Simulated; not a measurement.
# Ga4Mg2Er, a composed functional +U: a self-consistent calculation at fixed positions

Program: an electronic-structure code (development build), plane waves with its own PAW datasets. The cell is a known structure type with other elements put in, then strained and with its atoms displaced. It was generated, and needn't be a real material.

## Input

Lengths are in Å, energies in eV and positions fractional. Keys for the starting density, mixing and convergence are left out.

```yaml
crystal:
  lattice:
    - [0.006164, 0.027119, 5.559292]
    - [3.352584, -3.473397, 2.7668]
    - [3.355637, 3.482613, -2.759244]
  atoms:
    - { symbol: Ga, position: [0.236598, 0.065113, 0.609681] }
    - { symbol: Ga, position: [0.277204, 0.376159, 0.001396] }
    - { symbol: Ga, position: [0.648107, 0.983677, 0.375362] }
    - { symbol: Ga, position: [0.668636, 0.653698, 0.980029] }
    - { symbol: Mg, position: [0.692292, 0.506728, 0.494334] }
    - { symbol: Mg, position: [0.262616, 0.471832, 0.505675] }
    - { symbol: Er, position: [0.941908, 0.999163, 0.920531] }
kpoints:
  mp_grid: { grid: [4, 4, 4], shift: [0.0, 0.0, 0.5] }
magnetization:
  spin_polarized: false
scf:
  occupations: { method: fermi_dirac, width: 0.022 }
hamiltonian:
  pseudopotentials: { kind: paw }
  xc: { exchange: { pbe: 0.71, b88: 0.29 }, correlation: lyp }
  hubbard:
    projectors: all-electron-ortho-atomic
    sites: [{ species: Er, l: f, u_eff: 6.02 }]
basis:
  ecutwfc: 420
```

## Result

- Free energy: -31078.7799 eV per cell, -4439.8257 eV per atom (its zero depends on the PAW datasets)
- Energy extrapolated to zero smearing: -31078.7772 eV per cell
- Valence electrons: 94
- k-points at the start of the run: 32
- Spin: not polarised

Electrons near each atom are the smooth valence density's integral over a sphere (radii in Å: Ga 1.40, Mg 1.40, Er 1.40). The spheres may overlap, only waves up to 11 Å⁻¹ are summed, and the values aren't ionic charges.

| Atom | Electrons |
|---|---|
| Ga 1 | 12.25 |
| Ga 2 | 12.21 |
| Ga 3 | 12.26 |
| Ga 4 | 12.15 |
| Mg 5 | 9.13 |
| Mg 6 | 9.17 |
| Er 7 | 20.18 |

Eigenvalues of the Hubbard occupation matrices (for one spin):

- Er 7 4f: 0.00 0.99 0.99 0.99 1.00 1.00 1.00

Long-wave Fourier components of the smooth valence density, as its integral over the cell times exp(-iG·r), in electrons:

| h k l | d, Å | Re | Im |
|---|---|---|---|
| 0 0 1 | 4.844 | 4.76 | 9.34 |
| 0 1 0 | 4.831 | 8.49 | -3.01 |
| 1 0 0 | 4.370 | 0.32 | 2.49 |
| 1 1 -1 | 4.329 | -0.09 | -3.45 |
| 1 1 0 | 4.285 | -3.31 | 3.66 |
| 1 0 -1 | 4.276 | 5.65 | -5.52 |
| 0 1 -1 | 3.491 | 0.31 | -1.30 |
| 0 1 1 | 3.354 | 4.51 | 10.2 |
| 2 1 -1 | 2.780 | 33.0 | 10.7 |
| 1 0 1 | 2.719 | 19.0 | 15.1 |
| 1 -1 0 | 2.712 | 32.5 | 9.19 |
| 1 1 -2 | 2.697 | 14.6 | -5.83 |
| 1 2 -1 | 2.695 | 31.0 | -3.12 |
| 1 1 1 | 2.665 | 15.0 | 13.0 |

This state isn't known to be the ground state.
